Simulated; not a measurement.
# B, PBE: a self-consistent calculation at fixed positions

Program: an electronic-structure code (development build), plane waves with its own PAW datasets. The system is an isolated atom, molecule or cluster in a periodic box.

## Input

Lengths are in Å, energies in eV and positions fractional. Keys for the starting density, mixing and convergence are left out.

```yaml
crystal:
  lattice:
    - [6.060258, 0.0, 0.0]
    - [0.0, 7.537538, 0.0]
    - [0.0, 0.0, 8.265599]
  atoms:
    - { symbol: B, position: [0.225309, 0.20742, 0.114343] }
kpoints:
  mp_grid: { grid: [1, 1, 1], shift: [0.0, 0.0, 0.0] }
magnetization:
  spin_polarized: false
scf:
  occupations: { method: fermi_dirac }
  lower_state_search: "off"
hamiltonian:
  pseudopotentials: { kind: paw }
  xc: pbe
basis:
  ecutwfc: 420
```

## Result

- Free energy: -149.4751 eV per cell, -149.4751 eV per atom (its zero depends on the PAW datasets)
- Energy extrapolated to zero smearing: -149.3421 eV per cell
- Valence electrons: 3
- k-points at the start of the run: 1
- Spin: not polarised

Electrons near each atom are the smooth valence density's integral over a sphere (radii in Å: B 1.15). The spheres may overlap, only waves up to 11 Å⁻¹ are summed, and the values aren't ionic charges.

| Atom | Electrons |
|---|---|
| B 1 | 1.88 |

Long-wave Fourier components of the smooth valence density, as its integral over the cell times exp(-iG·r), in electrons:

| h k l | d, Å | Re | Im |
|---|---|---|---|
| 0 0 1 | 8.266 | 1.95 | -1.71 |
| 0 1 0 | 7.537 | 0.67 | -2.44 |
| 1 0 0 | 6.060 | 0.36 | -2.33 |
| 0 1 1 | 5.569 | -0.96 | -1.98 |
| 0 1 -1 | 5.569 | 1.84 | -1.22 |
| 1 0 1 | 4.887 | -1.10 | -1.74 |
| 1 0 -1 | 4.887 | 1.58 | -1.32 |
| 1 1 0 | 4.723 | -1.83 | -0.82 |
| 1 -1 0 | 4.723 | 2.00 | -0.23 |
| 0 0 2 | 4.133 | 0.23 | -1.72 |
| 1 1 1 | 4.101 | -1.69 | 0.51 |
| 1 1 -1 | 4.101 | -0.73 | -1.60 |
| 1 -1 1 | 4.101 | 1.19 | -1.30 |
| 1 -1 -1 | 4.101 | 1.45 | 1.00 |

This state isn't known to be the ground state.
